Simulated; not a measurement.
# Ti2Ir2, r2SCAN: a self-consistent calculation at fixed positions

Program: an electronic-structure code (development build), plane waves with its own PAW datasets. The cell is disordered. It was generated, and needn't be a real material.

## Input

Lengths are in Å, energies in eV and positions fractional. Keys for the starting density, mixing and convergence are left out.

```yaml
crystal:
  lattice:
    - [4.508589, 0.241451, 0.244894]
    - [0.408339, 4.207557, 0.081329]
    - [0.726353, -0.304597, 3.620402]
  atoms:
    - { symbol: Ti, position: [0.793994, 0.147917, 0.822208] }
    - { symbol: Ti, position: [0.709385, 0.633115, 0.361111] }
    - { symbol: Ir, position: [0.14571, 0.587071, 0.712788] }
    - { symbol: Ir, position: [0.224727, 0.1576, 0.198449] }
kpoints:
  mp_grid: { grid: [4, 4, 5], shift: [0.0, 0.5, 0.0] }
magnetization:
  spin_polarized: false
scf:
  occupations: { method: gaussian, width: 0.0114 }
  lower_state_search: "off"
hamiltonian:
  pseudopotentials: { kind: paw }
  xc: r2scan
basis:
  ecutwfc: 500
```

## Result

- Free energy: -28906.9266 eV per cell, -7226.7317 eV per atom (its zero depends on the PAW datasets)
- Energy extrapolated to zero smearing: -28906.9263 eV per cell
- Valence electrons: 58
- k-points at the start of the run: 40
- Spin: not polarised

Electrons near each atom are the smooth valence density's integral over a sphere (radii in Å: Ti 1.40, Ir 1.40). The spheres may overlap, only waves up to 11 Å⁻¹ are summed, and the values aren't ionic charges.

| Atom | Electrons |
|---|---|
| Ti 1 | 11.14 |
| Ti 2 | 10.96 |
| Ir 3 | 16.19 |
| Ir 4 | 16.07 |

Long-wave Fourier components of the smooth valence density, as the integral over the cell of the density times exp(-iG·r), in electrons:

| h k l | d, Å | Re | Im |
|---|---|---|---|
| 1 0 0 | 4.324 | 10.2 | -5.49 |
| 0 1 0 | 4.165 | -4.53 | -4.58 |
| 0 0 1 | 3.580 | -0.65 | 1.39 |
| 1 1 0 | 3.285 | -6.19 | -0.25 |
| 1 0 1 | 3.183 | -1.52 | 5.16 |
| 0 1 -1 | 2.836 | 11.7 | -3.96 |
| 1 -1 0 | 2.778 | 1.73 | 1.78 |
| 0 1 1 | 2.609 | 4.79 | -13.4 |
| 1 1 1 | 2.589 | -16.5 | 13.7 |
| 1 -1 1 | 2.473 | -13.4 | -19.1 |
| 1 0 -1 | 2.467 | 3.06 | -8.44 |
| 1 1 -1 | 2.281 | 19.5 | -10.5 |
| 2 0 0 | 2.162 | -16.7 | -7.95 |
| 2 0 1 | 2.102 | -0.91 | 7.14 |

This state isn't known to be the ground state.
